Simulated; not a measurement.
# OPa, r2SCAN with spin-orbit coupling: a self-consistent calculation at fixed positions

Program: an electronic-structure code (development build), plane waves with its own PAW datasets. The cell matches entry 2311026 of the Crystallography Open Database, at 0.994 times its volume per atom.

## Input

Lengths are in Å, energies in eV and positions fractional. Keys for the starting density, mixing and convergence are left out.

```yaml
crystal:
  lattice:
    - [0.0, 2.475717, 2.475717]
    - [2.475717, 0.0, 2.475717]
    - [2.475717, 2.475717, 0.0]
  atoms:
    - { symbol: O, position: [0.5, 0.5, 0.5] }
    - { symbol: Pa, position: [0.0, 0.0, 0.0] }
kpoints:
  mp_grid: { grid: [6, 6, 6], shift: [0.0, 0.0, 0.0] }
magnetization:
  noncollinear: true
  spin_orbit: true
scf:
  occupations: { method: cold, width: 0.0999 }
hamiltonian:
  pseudopotentials: { kind: paw_fr }
  xc: r2scan
basis:
  ecutwfc: 500
```

## Result

- Free energy: -14198.1841 eV per cell, -7099.0920 eV per atom (its zero depends on the PAW datasets)
- Energy extrapolated to zero smearing: -14198.1806 eV per cell
- Valence electrons: 19
- k-points at the start of the run: 16
- Spin: spinor wavefunctions, with every site's spin moment under 0.01 μB

Electrons near each atom are the smooth valence density's integral over a sphere (radii in Å: O 0.95, Pa 1.40). The spheres may overlap, only waves up to 11 Å⁻¹ are summed, and the values aren't ionic charges.

| Atom | Electrons |
|---|---|
| O 1 | 5.75 |
| Pa 2 | 9.86 |

Long-wave Fourier components of the smooth valence density, as its integral over the cell times exp(-iG·r), in electrons:

| h k l | d, Å | Re | Im |
|---|---|---|---|
| 0 0 1 | 2.859 | 0.03 | 0.00 |
| 0 1 0 | 2.859 | 0.03 | 0.00 |
| 1 0 0 | 2.859 | 0.03 | 0.00 |
| 1 1 1 | 2.859 | 0.03 | 0.00 |
| 0 1 1 | 2.476 | 6.92 | 0.00 |
| 1 0 1 | 2.476 | 6.92 | 0.00 |
| 1 1 0 | 2.476 | 6.92 | 0.00 |
| 0 1 -1 | 1.751 | 3.42 | 0.00 |
| 1 0 -1 | 1.751 | 3.42 | 0.00 |
| 1 1 2 | 1.751 | 3.42 | 0.00 |
| 1 -1 0 | 1.751 | 3.42 | 0.00 |
| 1 2 1 | 1.751 | 3.42 | 0.00 |
| 2 1 1 | 1.751 | 3.42 | 0.00 |
| 0 1 2 | 1.493 | -1.54 | 0.00 |

A later search on this cell and these settings reached a state 13 meV per atom lower, so the state above isn't the ground state.
